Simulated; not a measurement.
# La4Te4Se4, PBE +U: a self-consistent calculation at fixed positions

Program: an electronic-structure code (development build), plane waves with its own PAW datasets. The cell is a known structure type with other elements put in, then strained and with its atoms displaced. It was generated, and needn't be a real material.

## Input

Lengths are in Å, energies in eV and positions fractional. Keys for the starting density, mixing and convergence are left out.

```yaml
crystal:
  lattice:
    - [8.225227, -0.11509, -0.01594]
    - [-0.061282, 4.360487, -0.090176]
    - [-0.020951, -0.222593, 10.608987]
  atoms:
    - { symbol: La, position: [0.230796, 0.277015, 0.337234] }
    - { symbol: La, position: [0.281269, 0.753237, 0.84606] }
    - { symbol: La, position: [0.719841, 0.265608, 0.159417] }
    - { symbol: La, position: [0.775808, 0.765379, 0.661293] }
    - { symbol: Te, position: [0.100019, 0.232033, 0.021076] }
    - { symbol: Te, position: [0.407715, 0.751145, 0.536249] }
    - { symbol: Te, position: [0.582698, 0.246833, 0.468972] }
    - { symbol: Te, position: [0.917944, 0.733585, 0.964709] }
    - { symbol: Se, position: [0.088682, 0.250902, 0.644998] }
    - { symbol: Se, position: [0.407786, 0.7348, 0.146299] }
    - { symbol: Se, position: [0.595395, 0.227418, 0.857523] }
    - { symbol: Se, position: [0.912878, 0.760559, 0.361988] }
kpoints:
  mp_grid: { grid: [3, 4, 2], shift: [0.0, 0.5, 0.5] }
magnetization:
  spin_polarized: false
scf:
  occupations: { method: fermi_dirac }
  lower_state_search: "off"
hamiltonian:
  pseudopotentials: { kind: paw }
  xc: pbe
  hubbard:
    projectors: all-electron-ortho-atomic
    sites: [{ species: La, l: f, u_eff: 7.0 }]
basis:
  ecutwfc: 420
```

## Result

- Free energy: -74808.8660 eV per cell, -6234.0722 eV per atom (its zero depends on the PAW datasets)
- Energy extrapolated to zero smearing: -74808.7608 eV per cell
- Valence electrons: 172
- k-points at the start of the run: 12
- Spin: not polarised

Electrons near each atom are the smooth valence density's integral over a sphere (radii in Å: La 1.40, Te 1.40, Se 1.40). The spheres may overlap, only waves up to 11 Å⁻¹ are summed, and the values aren't ionic charges.

| Atom | Electrons |
|---|---|
| La 1 | 8.05 |
| La 2 | 8.08 |
| La 3 | 8.03 |
| La 4 | 8.05 |
| Te 5 | 14.26 |
| Te 6 | 14.25 |
| Te 7 | 14.25 |
| Te 8 | 14.25 |
| Se 9 | 14.90 |
| Se 10 | 14.93 |
| Se 11 | 14.92 |
| Se 12 | 14.89 |

Eigenvalues of the Hubbard occupation matrices (for one spin):

- La 1 4f: 0.00 0.00 0.00 0.01 0.01 0.01 0.01
- La 2 4f: 0.00 0.00 0.00 0.01 0.01 0.01 0.01
- La 3 4f: 0.00 0.00 0.00 0.01 0.01 0.01 0.01
- La 4 4f: 0.00 0.00 0.00 0.01 0.01 0.01 0.01

Long-wave Fourier components of the smooth valence density, as its integral over the cell times exp(-iG·r), in electrons:

| h k l | d, Å | Re | Im |
|---|---|---|---|
| 0 0 1 | 10.602 | 0.29 | 1.80 |
| 1 0 0 | 8.223 | -0.67 | -2.09 |
| 1 0 -1 | 6.513 | 13.5 | -2.71 |
| 1 0 1 | 6.482 | 11.8 | 0.82 |
| 0 0 2 | 5.301 | 23.5 | 2.03 |
| 1 0 -2 | 4.465 | 15.6 | -3.67 |
| 1 0 2 | 4.446 | -13.6 | 1.13 |
| 0 1 0 | 4.356 | 0.90 | 0.19 |
| 2 0 0 | 4.111 | 19.2 | -0.22 |
| 0 1 -1 | 4.090 | -11.5 | -3.78 |
| 0 1 1 | 3.972 | 11.3 | 2.55 |
| 1 -1 0 | 3.895 | -0.33 | 0.61 |
| 2 0 -1 | 3.839 | -24.1 | -3.05 |
| 2 0 1 | 3.827 | 19.7 | -2.03 |

This state isn't known to be the ground state.
